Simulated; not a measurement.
# S, r2SCAN: a self-consistent calculation at fixed positions

Program: an electronic-structure code (development build), plane waves with its own PAW datasets. The system is an isolated atom, molecule or cluster in a periodic box.

## Input

Lengths are in Å, energies in eV and positions fractional. Keys for the starting density, mixing and convergence are left out.

```yaml
crystal:
  lattice:
    - [9.736202, 0.0, 0.0]
    - [0.0, 10.976444, 0.0]
    - [0.0, 0.0, 9.299133]
  atoms:
    - { symbol: S, position: [0.948761, 0.38394, 0.98508] }
kpoints:
  mp_grid: { grid: [1, 1, 1], shift: [0.0, 0.0, 0.0] }
magnetization:
  spin_polarized: false
scf:
  occupations: { method: fermi_dirac, width: 0.0625 }
  lower_state_search: "off"
hamiltonian:
  pseudopotentials: { kind: paw }
  xc: r2scan
basis:
  ecutwfc: 500
```

## Result

- Free energy: -901.5640 eV per cell, -901.5640 eV per atom (its zero depends on the PAW datasets)
- Energy extrapolated to zero smearing: -901.4446 eV per cell
- Valence electrons: 6
- k-points at the start of the run: 1
- Spin: not polarised

Electrons near each atom are the smooth valence density's integral over a sphere (radii in Å: S 1.32). The spheres may overlap, only waves up to 11 Å⁻¹ are summed, and the values aren't ionic charges.

| Atom | Electrons |
|---|---|
| S 1 | 4.69 |

Long-wave Fourier components of the smooth valence density, as its integral over the cell times exp(-iG·r), in electrons:

| h k l | d, Å | Re | Im |
|---|---|---|---|
| 0 1 0 | 10.976 | -4.18 | -3.73 |
| 1 0 0 | 9.736 | 5.22 | 1.74 |
| 0 0 1 | 9.299 | 5.43 | 0.51 |
| 1 1 0 | 7.284 | -2.55 | -4.46 |
| 1 -1 0 | 7.284 | -4.71 | 2.03 |
| 0 1 1 | 7.095 | -3.46 | -3.73 |
| 0 1 -1 | 7.095 | -4.10 | -3.02 |
| 1 0 1 | 6.725 | 4.57 | 2.02 |
| 1 0 -1 | 6.725 | 4.87 | 1.13 |
| 1 1 1 | 5.734 | -1.93 | -4.26 |
| 1 1 -1 | 5.734 | -2.69 | -3.82 |
| 1 -1 1 | 5.734 | -4.45 | 1.44 |
| 1 -1 -1 | 5.734 | -4.10 | 2.25 |
| 0 2 0 | 5.488 | 0.51 | 4.54 |

This state isn't known to be the ground state.
